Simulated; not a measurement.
# P3Ag3Ca3, a composed functional: a self-consistent calculation at fixed positions

Program: an electronic-structure code (development build), plane waves with its own PAW datasets. The cell is a crystal's, with a point defect. It was generated, and needn't be a real material.

## Input

Lengths are in Å, energies in eV and positions fractional. Keys for the starting density, mixing and convergence are left out.

```yaml
crystal:
  lattice:
    - [7.253282, 0.040293, -0.229016]
    - [-3.591747, 6.026609, 0.136666]
    - [-0.135686, 0.015159, 4.238035]
  atoms:
    - { symbol: P, position: [0.316664, 0.654765, 0.987844] }
    - { symbol: P, position: [0.674903, 0.296982, 0.987166] }
    - { symbol: Ag, position: [0.276295, 0.019598, 0.070202] }
    - { symbol: Ca, position: [0.739034, 0.721917, 0.093878] }
    - { symbol: Ag, position: [0.991317, 0.279589, 0.030018] }
    - { symbol: Ca, position: [0.576738, 0.977415, 0.538019] }
    - { symbol: Ag, position: [0.371625, 0.429845, 0.434258] }
    - { symbol: Ca, position: [0.992852, 0.58786, 0.472525] }
    - { symbol: P, position: [0.004185, 0.006192, 0.600109] }
kpoints:
  mp_grid: { grid: [3, 3, 4], shift: [0.0, 0.5, 0.0] }
magnetization:
  spin_polarized: false
scf:
  occupations: { method: fermi_dirac }
  lower_state_search: "off"
hamiltonian:
  pseudopotentials: { kind: paw }
  xc: { exchange: { slater: 0.76, rpbe: 0.24 }, correlation: pbe }
basis:
  ecutwfc: 420
```

## Result

- Free energy: -29829.6842 eV per cell, -3314.4094 eV per atom (its zero depends on the PAW datasets)
- Energy extrapolated to zero smearing: -29829.6781 eV per cell
- Valence electrons: 102
- k-points at the start of the run: 19
- Spin: not polarised

Electrons near each atom are the smooth valence density's integral over a sphere (radii in Å: P 1.39, Ag 1.40, Ca 1.40). The spheres may overlap, only waves up to 11 Å⁻¹ are summed, and the values aren't ionic charges.

| Atom | Electrons |
|---|---|
| P 1 | 4.49 |
| P 2 | 4.55 |
| Ag 3 | 18.03 |
| Ca 4 | 8.62 |
| Ag 5 | 18.22 |
| Ca 6 | 8.54 |
| Ag 7 | 17.97 |
| Ca 8 | 8.54 |
| P 9 | 4.34 |

Long-wave Fourier components of the smooth valence density, as the integral over the cell of the density times exp(-iG·r), in electrons:

| h k l | d, Å | Re | Im |
|---|---|---|---|
| 1 0 0 | 6.245 | 3.32 | -15.8 |
| 1 -1 0 | 6.181 | 4.75 | 5.56 |
| 0 1 0 | 6.046 | -1.37 | -13.0 |
| 0 0 1 | 4.231 | 10.5 | -16.7 |
| 2 -1 0 | 3.621 | -18.1 | -0.31 |
| 1 -1 -1 | 3.591 | -2.07 | 2.83 |
| 1 0 -1 | 3.589 | 22.3 | -1.72 |
| 1 1 0 | 3.540 | -11.8 | -9.64 |
| 1 -2 0 | 3.505 | -22.2 | -15.7 |
| 0 1 1 | 3.480 | 14.0 | -4.81 |
| 0 1 -1 | 3.454 | 17.5 | -12.5 |
| 1 0 1 | 3.423 | 8.35 | 0.93 |
| 1 -1 1 | 3.401 | -8.32 | -11.0 |
| 2 0 0 | 3.123 | 2.92 | 13.3 |

This state isn't known to be the ground state.
